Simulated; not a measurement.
# PrSe3Cu2Fe2F2, PBEsol +U: a self-consistent calculation at fixed positions

Program: an electronic-structure code (development build), plane waves with its own PAW datasets. The cell is a stack of two films. It was generated, and needn't be a real material.

## Input

Lengths are in Å, energies in eV and positions fractional. Keys for the starting density, mixing and convergence are left out.

```yaml
crystal:
  lattice:
    - [4.135363, 0.034807, 0.054614]
    - [0.034807, 4.137564, 0.110957]
    - [0.167841, 0.340997, 12.644729]
  atoms:
    - { symbol: Pr, position: [0.537984, 0.999619, 0.126373], spin: 2.0 }
    - { symbol: Se, position: [0.087877, 0.487612, 0.127547] }
    - { symbol: Cu, position: [0.859075, 0.728818, 0.490431], spin: 1.0 }
    - { symbol: Cu, position: [0.384029, 0.252313, 0.488731], spin: 1.0 }
    - { symbol: Se, position: [0.35456, 0.734218, 0.36865] }
    - { symbol: Se, position: [0.862847, 0.269312, 0.593671] }
    - { symbol: Fe, position: [0.35657, 0.247928, 0.806261], spin: 4.0 }
    - { symbol: Fe, position: [0.876622, 0.740835, 0.837715], spin: 4.0 }
    - { symbol: F, position: [0.382408, 0.707592, 0.772199] }
    - { symbol: F, position: [0.834711, 0.252107, 0.884695] }
kpoints:
  mp_grid: { grid: [4, 4, 2], shift: [0.5, 0.5, 0.0] }
magnetization:
  spin_polarized: true
scf:
  occupations: { method: gaussian, width: 0.1158 }
hamiltonian:
  pseudopotentials: { kind: paw }
  xc: pbesol
  hubbard:
    projectors: all-electron-ortho-atomic
    sites:
      - { species: Cu, l: d, u_eff: 5.1 }
      - { species: Fe, l: d, u_eff: 2.62 }
      - { species: Pr, l: f, u_eff: 3.31 }
basis:
  ecutwfc: 420
```

## Result

- Free energy: -46786.1484 eV per cell, -4678.6148 eV per atom (its zero depends on the PAW datasets)
- Energy extrapolated to zero smearing: -46786.1329 eV per cell
- Valence electrons: 145
- k-points at the start of the run: 16
- Spin: collinear
- Total spin moment of the cell: about 9.0 μB

Electrons near each atom are the smooth valence density's integral over a sphere (radii in Å: Pr 1.40, Se 1.40, Cu 1.40, Fe 1.40, F 0.96). The spheres may overlap, only waves up to 11 Å⁻¹ are summed, and the values aren't ionic charges. The spin moments are the program's own, from other spheres that don't overlap.

| Atom | Electrons | Spin moment, μB |
|---|---|---|
| Pr 1 | 10.38 | 2.08 |
| Se 2 | 15.11 | -0.03 |
| Cu 3 | 18.56 | -0.02 |
| Cu 4 | 18.50 | -0.01 |
| Se 5 | 14.94 | -0.04 |
| Se 6 | 15.06 | -0.01 |
| Fe 7 | 15.12 | 2.99 |
| Fe 8 | 15.11 | 2.89 |
| F 9 | 6.68 | 0.09 |
| F 10 | 6.67 | 0.05 |

Long-wave Fourier components of the smooth valence density, as its integral over the cell times exp(-iG·r), in electrons:

| h k l | d, Å | Re | Im |
|---|---|---|---|
| 0 0 1 | 12.628 | -21.8 | 14.1 |
| 0 0 2 | 6.314 | 15.8 | 11.6 |
| 0 0 3 | 4.209 | -65.4 | -21.8 |
| 1 0 0 | 4.134 | 1.89 | -3.52 |
| 0 1 0 | 4.133 | -12.5 | -1.29 |
| 0 1 1 | 3.991 | 15.1 | 1.65 |
| 1 0 1 | 3.959 | -7.53 | 4.23 |
| 1 0 -1 | 3.899 | 20.1 | -7.66 |
| 0 1 -1 | 3.867 | -14.2 | -1.96 |
| 0 1 2 | 3.546 | -22.9 | -3.91 |
| 1 0 2 | 3.500 | 15.6 | 0.11 |
| 1 0 -2 | 3.418 | 0.36 | 27.4 |
| 0 1 -2 | 3.376 | 20.6 | -11.9 |
| 0 0 4 | 3.157 | -13.5 | -23.7 |

This state isn't known to be the ground state. An open f shell has many self-consistent states, and a run often ends in a higher one.
